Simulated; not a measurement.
# BiSb, a composed functional: a self-consistent calculation at fixed positions

Program: an electronic-structure code (development build), plane waves with its own PAW datasets. The cell is a known structure type with other elements put in, at an estimated volume. It was generated, and needn't be a real material.

## Input

Lengths are in Å, energies in eV and positions fractional. Keys for the starting density, mixing and convergence are left out.

```yaml
crystal:
  lattice:
    - [0.0, 3.177788, 3.177788]
    - [3.177788, 0.0, 3.177788]
    - [3.177788, 3.177788, 0.0]
  atoms:
    - { symbol: Bi, position: [0.0, 0.0, 0.0] }
    - { symbol: Sb, position: [0.5, 0.5, 0.5] }
kpoints:
  mp_grid: { grid: [5, 5, 5], shift: [0.0, 0.0, 0.0] }
magnetization:
  spin_polarized: false
scf:
  occupations: { method: methfessel_paxton, width: 0.1069 }
  lower_state_search: "off"
hamiltonian:
  pseudopotentials: { kind: paw }
  xc:
    exchange: { pbe: { weight: 1.0, kappa: 0.573, mu: 0.1223 } }
    correlation: { pbe: { weight: 1.0, beta: 0.0385 } }
basis:
  ecutwfc: 420
```

## Result

- Free energy: -18652.2753 eV per cell, -9326.1377 eV per atom (its zero depends on the PAW datasets)
- Energy extrapolated to zero smearing: -18652.2761 eV per cell
- Valence electrons: 30
- k-points at the start of the run: 10
- Spin: not polarised

Electrons near each atom are the smooth valence density's integral over a sphere (radii in Å: Bi 1.40, Sb 1.40). The spheres may overlap, only waves up to 11 Å⁻¹ are summed, and the values aren't ionic charges.

| Atom | Electrons |
|---|---|
| Bi 1 | 12.76 |
| Sb 2 | 13.04 |

Long-wave Fourier components of the smooth valence density, as its integral over the cell times exp(-iG·r), in electrons:

| h k l | d, Å | Re | Im |
|---|---|---|---|
| 0 0 1 | 3.669 | -0.79 | 0.00 |
| 0 1 0 | 3.669 | -0.79 | 0.00 |
| 1 0 0 | 3.669 | -0.79 | 0.00 |
| 1 1 1 | 3.669 | -0.79 | 0.00 |
| 0 1 1 | 3.178 | 17.6 | 0.00 |
| 1 0 1 | 3.178 | 17.6 | 0.00 |
| 1 1 0 | 3.178 | 17.6 | 0.00 |
| 1 2 1 | 2.247 | 12.0 | 0.00 |
| 2 1 1 | 2.247 | 12.0 | 0.00 |
| 0 1 -1 | 2.247 | 12.0 | 0.00 |
| 1 0 -1 | 2.247 | 12.0 | 0.00 |
| 1 1 2 | 2.247 | 12.0 | 0.00 |
| 1 -1 0 | 2.247 | 12.0 | 0.00 |
| 0 1 2 | 1.916 | -1.50 | 0.00 |

This state isn't known to be the ground state.
